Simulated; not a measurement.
# YN, Hartree-Fock: a self-consistent calculation at fixed positions

Program: an electronic-structure code (development build), plane waves with its own PAW datasets. The cell is a known structure type with other elements put in, then strained and with its atoms displaced. It was generated, and needn't be a real material.

## Input

Lengths are in Å, energies in eV and positions fractional. Keys for the starting density, mixing and convergence are left out.

```yaml
crystal:
  lattice:
    - [0.04692, 2.366559, 2.464182]
    - [2.497214, -0.028588, 2.53969]
    - [2.517808, 2.462661, -0.049182]
  atoms:
    - { symbol: "Y", position: [0.525515, 0.498366, 0.482879] }
    - { symbol: "N", position: [0.978314, 0.021239, 0.990581] }
kpoints:
  mp_grid: { grid: [4, 4, 4], shift: [0, 0, 0] }
magnetization:
  spin_polarized: false
scf:
  occupations: { method: fermi_dirac, width: 0.0777 }
hamiltonian:
  pseudopotentials: { kind: paw }
  xc: hf
basis:
  ecutwfc: 420
```

## Result

The hybrid ran on the mesh above. Its free energy and density were then corrected to a 6×6×6 mesh, by adding the change that a PBE run showed between the two meshes.

- Free energy: -4185.7427 eV per cell, -2092.8714 eV per atom (its zero depends on the PAW datasets)
- Valence electrons: 16
- k-points at the start of the run: 36
- Spin: not polarised

Electrons near each atom are the smooth valence density's integral over a sphere (radii in Å: Y 1.40, N 1.02). The spheres may overlap, only waves up to 11 Å⁻¹ are summed, and the values aren't ionic charges.

| Atom | Electrons |
|---|---|
| Y 1 | 8.81 |
| N 2 | 4.97 |

Long-wave Fourier components of the smooth valence density, as its integral over the cell times exp(-iG·r), in electrons:

| h k l | d, Å | Re | Im |
|---|---|---|---|
| 0 0 1 | 2.927 | -1.45 | -0.33 |
| 0 1 0 | 2.892 | -1.49 | -0.52 |
| 1 1 1 | 2.849 | -1.44 | 0.42 |
| 1 0 0 | 2.777 | -1.37 | 1.23 |
| 1 1 0 | 2.524 | 7.25 | -0.61 |
| 0 1 1 | 2.483 | 7.08 | 0.25 |
| 1 0 1 | 2.426 | 6.82 | 0.38 |
| 0 1 -1 | 1.795 | 3.72 | -0.52 |
| 1 2 1 | 1.780 | 3.69 | -0.18 |
| 1 1 2 | 1.760 | 3.55 | 0.32 |
| 1 0 -1 | 1.760 | 3.51 | -0.43 |
| 1 -1 0 | 1.712 | 3.22 | 0.05 |
| 2 1 1 | 1.706 | 3.21 | -0.11 |
| 1 2 0 | 1.537 | -0.41 | 0.08 |

This state isn't known to be the ground state.
